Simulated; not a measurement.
# OPbSr3, a composed functional: a self-consistent calculation at fixed positions

Program: an electronic-structure code (development build), plane waves with its own PAW datasets. The cell is a known structure type with other elements put in, at an estimated volume. It was generated, and needn't be a real material.

## Input

Lengths are in Å, energies in eV and positions fractional. Keys for the starting density, mixing and convergence are left out.

```yaml
crystal:
  lattice:
    - [5.120432, 0.0, 0.0]
    - [0.0, 5.120432, 0.0]
    - [0.0, 0.0, 5.120432]
  atoms:
    - { symbol: O, position: [0.5, 0.5, 0.5] }
    - { symbol: Pb, position: [0.0, 0.0, 0.0] }
    - { symbol: Sr, position: [0.0, 0.5, 0.5] }
    - { symbol: Sr, position: [0.5, 0.0, 0.5] }
    - { symbol: Sr, position: [0.5, 0.5, 0.0] }
kpoints:
  mp_grid: { grid: [2, 2, 2], shift: [0, 0, 0] }
magnetization:
  spin_polarized: false
scf:
  occupations: { method: fermi_dirac }
hamiltonian:
  pseudopotentials: { kind: paw }
  xc: { preset: r2scan0, exx: 0.123 }
basis:
  ecutwfc: 500
```

## Result

The hybrid ran on the mesh above. Its free energy and density were then corrected to a 4×4×4 mesh, by adding the change that an r2SCAN run showed between the two meshes.

- Free energy: -23158.7394 eV per cell, -4631.7479 eV per atom (its zero depends on the PAW datasets)
- Valence electrons: 50
- k-points at the start of the run: 4
- Spin: not polarised

Electrons near each atom are the smooth valence density's integral over a sphere (radii in Å: O 0.95, Pb 1.40, Sr 1.40). The spheres may overlap, only waves up to 11 Å⁻¹ are summed, and the values aren't ionic charges.

| Atom | Electrons |
|---|---|
| O 1 | 5.69 |
| Pb 2 | 12.21 |
| Sr 3 | 8.06 |
| Sr 4 | 8.06 |
| Sr 5 | 8.06 |

Long-wave Fourier components of the smooth valence density, as its integral over the cell times exp(-iG·r), in electrons:

| h k l | d, Å | Re | Im |
|---|---|---|---|
| 0 0 1 | 5.120 | -1.49 | 0.00 |
| 0 1 0 | 5.120 | -1.49 | 0.00 |
| 1 0 0 | 5.120 | -1.49 | 0.00 |
| 0 1 1 | 3.621 | 8.55 | 0.00 |
| 0 1 -1 | 3.621 | 8.55 | 0.00 |
| 1 0 1 | 3.621 | 8.55 | 0.00 |
| 1 0 -1 | 3.621 | 8.55 | 0.00 |
| 1 1 0 | 3.621 | 8.55 | 0.00 |
| 1 -1 0 | 3.621 | 8.55 | 0.00 |
| 1 1 1 | 2.956 | 16.4 | 0.00 |
| 1 1 -1 | 2.956 | 16.4 | 0.00 |
| 1 -1 1 | 2.956 | 16.4 | 0.00 |
| 1 -1 -1 | 2.956 | 16.4 | 0.00 |
| 0 0 2 | 2.560 | 21.5 | 0.00 |

This state isn't known to be the ground state.
